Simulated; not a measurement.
# C4H6, PBE: a self-consistent calculation at fixed positions

Program: an electronic-structure code (development build), plane waves with its own PAW datasets. The cell is disordered. It was generated, and needn't be a real material.

## Input

Lengths are in Å, energies in eV and positions fractional. Keys for the starting density, mixing and convergence are left out.

```yaml
crystal:
  lattice:
    - [4.136842, 0.112796, 0.01182]
    - [0.82625, 4.798537, -0.224616]
    - [-0.717287, -0.159497, 5.060633]
  atoms:
    - { symbol: C, position: [0.003831, 0.968872, 0.93326] }
    - { symbol: C, position: [0.541425, 0.601591, 0.439969] }
    - { symbol: C, position: [0.525367, 0.072663, 0.232151] }
    - { symbol: C, position: [0.135457, 0.406917, 0.696282] }
    - { symbol: H, position: [0.947957, 0.909102, 0.508578] }
    - { symbol: H, position: [0.5004, 0.963814, 0.731476] }
    - { symbol: H, position: [0.924433, 0.308873, 0.247157] }
    - { symbol: H, position: [0.041079, 0.68007, 0.234397] }
    - { symbol: H, position: [0.766455, 0.585263, 0.964312] }
    - { symbol: H, position: [0.665474, 0.304549, 0.744361] }
kpoints:
  mp_grid: { grid: [5, 4, 4], shift: [0.0, 0.0, 0.5] }
magnetization:
  spin_polarized: false
scf:
  occupations: { method: fermi_dirac, width: 0.0137 }
  lower_state_search: "off"
hamiltonian:
  pseudopotentials: { kind: paw }
  xc: pbe
basis:
  ecutwfc: 420
```

## Result

- Free energy: -1067.7696 eV per cell, -106.7770 eV per atom (its zero depends on the PAW datasets)
- Energy extrapolated to zero smearing: -1067.7677 eV per cell
- Valence electrons: 22
- k-points at the start of the run: 40
- Spin: not polarised

Electrons near each atom are the smooth valence density's integral over a sphere (radii in Å: C 1.06, H 0.66). The spheres may overlap, only waves up to 11 Å⁻¹ are summed, and the values aren't ionic charges.

| Atom | Electrons |
|---|---|
| C 1 | 2.92 |
| C 2 | 2.90 |
| C 3 | 2.88 |
| C 4 | 2.88 |
| H 5 | 0.41 |
| H 6 | 0.41 |
| H 7 | 0.41 |
| H 8 | 0.42 |
| H 9 | 0.42 |
| H 10 | 0.42 |

Long-wave Fourier components of the smooth valence density, as its integral over the cell times exp(-iG·r), in electrons:

| h k l | d, Å | Re | Im |
|---|---|---|---|
| 0 0 1 | 5.050 | -0.79 | 0.18 |
| 0 1 0 | 4.766 | 0.62 | -0.36 |
| 1 0 0 | 4.028 | 0.18 | 0.69 |
| 0 1 -1 | 3.604 | 3.03 | 1.05 |
| 1 1 0 | 3.402 | -0.41 | 0.51 |
| 1 0 -1 | 3.354 | 1.42 | -3.25 |
| 0 1 1 | 3.343 | 4.51 | -2.11 |
| 1 1 -1 | 3.051 | 0.52 | 0.88 |
| 1 0 1 | 2.978 | 4.28 | 3.43 |
| 1 -1 0 | 2.829 | 0.75 | 0.69 |
| 1 1 1 | 2.637 | 0.44 | 0.93 |
| 0 0 2 | 2.525 | -1.51 | 0.88 |
| 1 -1 -1 | 2.512 | 1.02 | -3.17 |
| 1 -1 1 | 2.426 | -1.53 | -0.41 |

This state isn't known to be the ground state.
